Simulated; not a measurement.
# Ba2O6Cr2, r2SCAN: a self-consistent calculation at fixed positions

Program: an electronic-structure code (development build), plane waves with its own PAW datasets. The cell is a known structure type with other elements put in, at an estimated volume. It was generated, and needn't be a real material.

## Input

Lengths are in Å, energies in eV and positions fractional. Keys for the starting density, mixing and convergence are left out.

```yaml
crystal:
  lattice:
    - [5.61683254, 0.0, 0.0]
    - [-2.80841676, 4.86432133, 0.0]
    - [0.0, 0.0, 4.74086769]
  atoms:
    - { symbol: Ba, position: [0.3333, 0.6667, 0.75] }
    - { symbol: Ba, position: [0.6666, 0.3333, 0.25] }
    - { symbol: O, position: [0.158, 0.316, 0.25] }
    - { symbol: O, position: [0.842, 0.158, 0.75] }
    - { symbol: O, position: [0.684, 0.842, 0.25] }
    - { symbol: O, position: [0.842, 0.684, 0.75] }
    - { symbol: O, position: [0.158, 0.842, 0.25] }
    - { symbol: O, position: [0.316, 0.158, 0.75] }
    - { symbol: Cr, position: [0.0, 0.0, 0.0] }
    - { symbol: Cr, position: [0.0, 0.0, 0.5] }
kpoints:
  mp_grid: { grid: [4, 4, 4], shift: [0.0, 0.0, 0.0] }
magnetization:
  spin_polarized: false
scf:
  occupations: { method: fermi_dirac, width: 0.0933 }
  lower_state_search: "off"
hamiltonian:
  pseudopotentials: { kind: paw }
  xc: r2scan
basis:
  ecutwfc: 500
```

## Result

- Free energy: -22114.6419 eV per cell, -2211.4642 eV per atom (its zero depends on the PAW datasets)
- Energy extrapolated to zero smearing: -22114.4978 eV per cell
- Valence electrons: 84
- k-points at the start of the run: 21
- Spin: not polarised

Electrons near each atom are the smooth valence density's integral over a sphere (radii in Å: Ba 1.40, O 0.95, Cr 1.40). The spheres may overlap, only waves up to 11 Å⁻¹ are summed, and the values aren't ionic charges.

| Atom | Electrons |
|---|---|
| Ba 1 | 7.38 |
| Ba 2 | 7.38 |
| O 3 | 5.71 |
| O 4 | 5.71 |
| O 5 | 5.71 |
| O 6 | 5.71 |
| O 7 | 5.71 |
| O 8 | 5.71 |
| Cr 9 | 14.77 |
| Cr 10 | 14.77 |

Long-wave Fourier components of the smooth valence density, as its integral over the cell times exp(-iG·r), in electrons:

| h k l | d, Å | Re | Im |
|---|---|---|---|
| 0 1 0 | 4.864 | 24.4 | 0.00 |
| 1 0 0 | 4.864 | 24.4 | 0.00 |
| 1 -1 0 | 4.864 | 24.4 | 0.00 |
| 0 1 1 | 3.395 | 0.08 | 0.00 |
| 0 1 -1 | 3.395 | -0.08 | 0.00 |
| 1 0 1 | 3.395 | -0.08 | 0.00 |
| 1 0 -1 | 3.395 | 0.08 | 0.00 |
| 1 -1 1 | 3.395 | 0.08 | 0.00 |
| 1 -1 -1 | 3.395 | -0.08 | 0.00 |
| 1 1 0 | 2.808 | 15.3 | 0.00 |
| 1 -2 0 | 2.808 | 15.3 | 0.00 |
| 2 -1 0 | 2.808 | 15.3 | 0.00 |
| 0 2 0 | 2.432 | 2.44 | 0.00 |
| 2 0 0 | 2.432 | 2.44 | 0.00 |

This state isn't known to be the ground state.
